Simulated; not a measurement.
# Ce2Ni4, a composed functional: a self-consistent calculation at fixed positions

Program: an electronic-structure code (development build), plane waves with its own PAW datasets. The cell matches entry 1524647 of the Crystallography Open Database, at 1.027 times its volume per atom.

## Input

Lengths are in Å, energies in eV and positions fractional. Keys for the starting density, mixing and convergence are left out.

```yaml
crystal:
  lattice:
    - [0.0, 3.64488873, 3.64488873]
    - [3.64488873, 0.0, 3.64488873]
    - [3.64488873, 3.64488873, 0.0]
  atoms:
    - { symbol: Ce, position: [0.0, 0.0, 0.0] }
    - { symbol: Ce, position: [0.25, 0.25, 0.25] }
    - { symbol: Ni, position: [0.625, 0.625, 0.625] }
    - { symbol: Ni, position: [0.125, 0.625, 0.625] }
    - { symbol: Ni, position: [0.625, 0.625, 0.125] }
    - { symbol: Ni, position: [0.625, 0.125, 0.625] }
kpoints:
  mp_grid: { grid: [4, 4, 4], shift: [0.0, 0.0, 0.0] }
magnetization:
  spin_polarized: false
scf:
  occupations: { method: tetrahedron }
  lower_state_search: standard
hamiltonian:
  pseudopotentials: { kind: paw }
  xc: { exchange: r2scan, correlation: pbe }
basis:
  ecutwfc: 500
```

## Result

- Free energy: -36557.9328 eV per cell, -6092.9888 eV per atom (its zero depends on the PAW datasets)
- Valence electrons: 96
- k-points at the start of the run: 8
- Spin: not polarised

Electrons near each atom are the smooth valence density's integral over a sphere (radii in Å: Ce 1.40, Ni 1.38). The spheres may overlap, only waves up to 11 Å⁻¹ are summed, and the values aren't ionic charges.

| Atom | Electrons |
|---|---|
| Ce 1 | 9.55 |
| Ce 2 | 9.55 |
| Ni 3 | 17.73 |
| Ni 4 | 17.73 |
| Ni 5 | 17.73 |
| Ni 6 | 17.73 |

Long-wave Fourier components of the smooth valence density, as its integral over the cell times exp(-iG·r), in electrons:

| h k l | d, Å | Re | Im |
|---|---|---|---|
| 1 1 1 | 4.209 | -14.8 | -14.8 |
| 0 0 1 | 4.209 | -14.8 | 14.8 |
| 0 1 0 | 4.209 | -14.8 | 14.8 |
| 1 0 0 | 4.209 | -14.8 | 14.8 |
| 1 1 2 | 2.577 | 6.55 | 0.00 |
| 1 2 1 | 2.577 | 6.55 | 0.00 |
| 1 -1 0 | 2.577 | 6.55 | 0.00 |
| 2 1 1 | 2.577 | 6.55 | 0.00 |
| 0 1 -1 | 2.577 | 6.55 | 0.00 |
| 1 0 -1 | 2.577 | 6.55 | 0.00 |
| 0 2 1 | 2.198 | 18.1 | 18.1 |
| 1 2 2 | 2.198 | 18.1 | -18.1 |
| 2 0 1 | 2.198 | 18.1 | 18.1 |
| 2 1 2 | 2.198 | 18.1 | -18.1 |

This state isn't known to be the ground state.
